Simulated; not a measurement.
# HPtK, a composed functional: a self-consistent calculation at fixed positions

Program: an electronic-structure code (development build), plane waves with its own PAW datasets. The cell is a known structure type with other elements put in, then strained and with its atoms displaced. It was generated, and needn't be a real material.

## Input

Lengths are in Å, energies in eV and positions fractional. Keys for the starting density, mixing and convergence are left out.

```yaml
crystal:
  lattice:
    - [2.999908, 2.795029, 0.009684]
    - [2.979013, -2.772845, 0.022922]
    - [-0.33385, 0.008327, -3.957873]
  atoms:
    - { symbol: H, position: [0.40025, 0.457176, 0.647019] }
    - { symbol: Pt, position: [0.584566, 0.575793, 0.461439] }
    - { symbol: K, position: [0.014978, 0.991751, 0.016483] }
kpoints:
  mp_grid: { grid: [5, 5, 5], shift: [0.0, 0.5, 0.0] }
magnetization:
  spin_polarized: false
scf:
  occupations: { method: fermi_dirac }
  lower_state_search: "off"
hamiltonian:
  pseudopotentials: { kind: paw }
  xc: { exchange: rpw86, correlation: lyp }
basis:
  ecutwfc: 420
```

## Result

- Free energy: -14158.6956 eV per cell, -4719.5652 eV per atom (its zero depends on the PAW datasets)
- Energy extrapolated to zero smearing: -14158.6944 eV per cell
- Valence electrons: 28
- k-points at the start of the run: 63
- Spin: not polarised

Electrons near each atom are the smooth valence density's integral over a sphere (radii in Å: H 0.66, Pt 1.40, K 1.40). The spheres may overlap, only waves up to 11 Å⁻¹ are summed, and the values aren't ionic charges.

| Atom | Electrons |
|---|---|
| H 1 | 1.22 |
| Pt 2 | 17.27 |
| K 3 | 7.86 |

Long-wave Fourier components of the smooth valence density, as its integral over the cell times exp(-iG·r), in electrons:

| h k l | d, Å | Re | Im |
|---|---|---|---|
| 1 0 0 | 4.083 | -6.23 | 5.79 |
| 0 1 0 | 4.051 | -6.58 | 6.27 |
| 0 0 1 | 3.956 | -7.40 | -3.13 |
| 1 1 0 | 2.977 | 11.4 | -8.84 |
| 1 0 -1 | 2.927 | 12.8 | -6.74 |
| 0 1 -1 | 2.926 | 13.3 | -5.57 |
| 1 -1 0 | 2.784 | 15.2 | -0.97 |
| 1 0 1 | 2.762 | 14.7 | -3.93 |
| 0 1 1 | 2.743 | 14.7 | -2.95 |
| 1 1 -1 | 2.488 | 1.40 | 8.26 |
| 1 1 1 | 2.283 | -2.52 | 4.84 |
| 1 -1 1 | 2.282 | -4.53 | -2.03 |
| 1 -1 -1 | 2.272 | -3.99 | 1.53 |
| 2 0 0 | 2.042 | 6.46 | -5.94 |

This state isn't known to be the ground state.
